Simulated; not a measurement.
# Co2, r2SCAN: a self-consistent calculation at fixed positions

Program: an electronic-structure code (development build), plane waves with its own PAW datasets. The system is an isolated atom, molecule or cluster in a periodic box.

## Input

Lengths are in Å, energies in eV and positions fractional. Keys for the starting density, mixing and convergence are left out.

```yaml
crystal:
  lattice:
    - [11.755747, 0.0, 0.0]
    - [0.0, 14.406742, 0.0]
    - [0.0, 0.0, 10.096827]
  atoms:
    - { symbol: Co, position: [0.666024, 0.72771, 0.167064] }
    - { symbol: Co, position: [0.676471, 0.909327, 0.172052] }
kpoints:
  mp_grid: { grid: [1, 1, 1], shift: [0.0, 0.0, 0.0] }
magnetization:
  spin_polarized: false
scf:
  occupations: { method: fermi_dirac }
  lower_state_search: "off"
hamiltonian:
  pseudopotentials: { kind: paw }
  xc: r2scan
basis:
  ecutwfc: 500
```

## Result

- Free energy: -10250.9471 eV per cell, -5125.4736 eV per atom (its zero depends on the PAW datasets)
- Energy extrapolated to zero smearing: -10250.6073 eV per cell
- Valence electrons: 34
- k-points at the start of the run: 1
- Spin: not polarised

Electrons near each atom are the smooth valence density's integral over a sphere (radii in Å: Co 1.39). The spheres may overlap, only waves up to 11 Å⁻¹ are summed, and the values aren't ionic charges.

| Atom | Electrons |
|---|---|
| Co 1 | 15.86 |
| Co 2 | 15.86 |

Long-wave Fourier components of the smooth valence density, as its integral over the cell times exp(-iG·r), in electrons:

| h k l | d, Å | Re | Im |
|---|---|---|---|
| 0 1 0 | 14.407 | 11.8 | 25.7 |
| 1 0 0 | 11.756 | -15.7 | 29.2 |
| 0 0 1 | 10.097 | 15.9 | -28.7 |
| 1 1 0 | 9.108 | -27.0 | -1.74 |
| 1 -1 0 | 9.108 | 16.9 | 22.5 |
| 0 1 1 | 8.268 | 27.0 | 2.03 |
| 0 1 -1 | 8.268 | -16.4 | 22.2 |
| 1 0 1 | 7.660 | 17.3 | 27.0 |
| 1 0 -1 | 7.660 | -32.1 | 0.34 |
| 0 2 0 | 7.203 | -8.92 | 10.4 |
| 1 1 1 | 6.763 | -14.0 | 21.8 |
| 1 1 -1 | 6.763 | -11.3 | -23.9 |
| 1 -1 1 | 6.763 | 27.2 | -3.84 |
| 1 -1 -1 | 6.763 | -11.0 | 24.6 |

This state isn't known to be the ground state.
